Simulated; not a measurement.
# Pb4I4F4, a composed functional: a self-consistent calculation at fixed positions

Program: an electronic-structure code (development build), plane waves with its own PAW datasets. The cell is strained, with displaced atoms. It was generated, and needn't be a real material.

## Input

Lengths are in Å, energies in eV and positions fractional. Keys for the starting density, mixing and convergence are left out.

```yaml
crystal:
  lattice:
    - [8.620399, -0.066847, -0.101645]
    - [-0.033423, 4.284269, 0.044725]
    - [-0.105545, 0.092883, 8.877443]
  atoms:
    - { symbol: Pb, position: [0.131816, 0.253393, 0.169938] }
    - { symbol: Pb, position: [0.620365, 0.235366, 0.174656] }
    - { symbol: Pb, position: [0.364808, 0.736667, 0.821004] }
    - { symbol: Pb, position: [0.898548, 0.753191, 0.815524] }
    - { symbol: I, position: [0.115226, 0.230684, 0.660465] }
    - { symbol: I, position: [0.638641, 0.275838, 0.668838] }
    - { symbol: I, position: [0.37649, 0.730146, 0.327909] }
    - { symbol: I, position: [0.855914, 0.737602, 0.333366] }
    - { symbol: F, position: [0.406438, 0.227653, 0.993383] }
    - { symbol: F, position: [0.880803, 0.267691, 0.001332] }
    - { symbol: F, position: [0.137837, 0.753844, 0.011661] }
    - { symbol: F, position: [0.627115, 0.762361, 0.988736] }
kpoints:
  mp_grid: { grid: [2, 4, 2], shift: [0.5, 0.0, 0.5] }
magnetization:
  spin_polarized: false
scf:
  occupations: { method: fermi_dirac }
  lower_state_search: "off"
hamiltonian:
  pseudopotentials: { kind: paw }
  xc: { exchange: { rpbe: 0.15, slater: 0.85 }, correlation: pbe }
basis:
  ecutwfc: 420
```

## Result

- Free energy: -78745.7476 eV per cell, -6562.1456 eV per atom (its zero depends on the PAW datasets)
- Energy extrapolated to zero smearing: -78745.7476 eV per cell
- Valence electrons: 152
- k-points at the start of the run: 8
- Spin: not polarised

Electrons near each atom are the smooth valence density's integral over a sphere (radii in Å: Pb 1.40, I 1.40, F 0.96). The spheres may overlap, only waves up to 11 Å⁻¹ are summed, and the values aren't ionic charges.

| Atom | Electrons |
|---|---|
| Pb 1 | 11.72 |
| Pb 2 | 11.75 |
| Pb 3 | 11.71 |
| Pb 4 | 11.74 |
| I 5 | 15.06 |
| I 6 | 15.02 |
| I 7 | 15.04 |
| I 8 | 15.03 |
| F 9 | 6.60 |
| F 10 | 6.58 |
| F 11 | 6.60 |
| F 12 | 6.57 |

Long-wave Fourier components of the smooth valence density, as its integral over the cell times exp(-iG·r), in electrons:

| h k l | d, Å | Re | Im |
|---|---|---|---|
| 0 0 1 | 8.874 | 18.3 | 0.37 |
| 1 0 0 | 8.618 | 0.23 | 1.07 |
| 1 0 -1 | 6.256 | -1.44 | -5.97 |
| 1 0 1 | 6.111 | -1.58 | 1.64 |
| 0 0 2 | 4.437 | -25.6 | -1.79 |
| 2 0 0 | 4.309 | -0.43 | -0.95 |
| 0 1 0 | 4.283 | -2.23 | 0.22 |
| 1 0 -2 | 3.983 | 0.46 | 2.73 |
| 2 0 -1 | 3.912 | -5.49 | -4.42 |
| 1 0 2 | 3.908 | -1.05 | -3.34 |
| 0 1 1 | 3.889 | 11.5 | 0.29 |
| 1 -1 0 | 3.859 | -0.74 | -1.12 |
| 2 0 1 | 3.841 | 12.7 | 2.65 |
| 0 1 -1 | 3.827 | -7.10 | -1.01 |

This state isn't known to be the ground state.
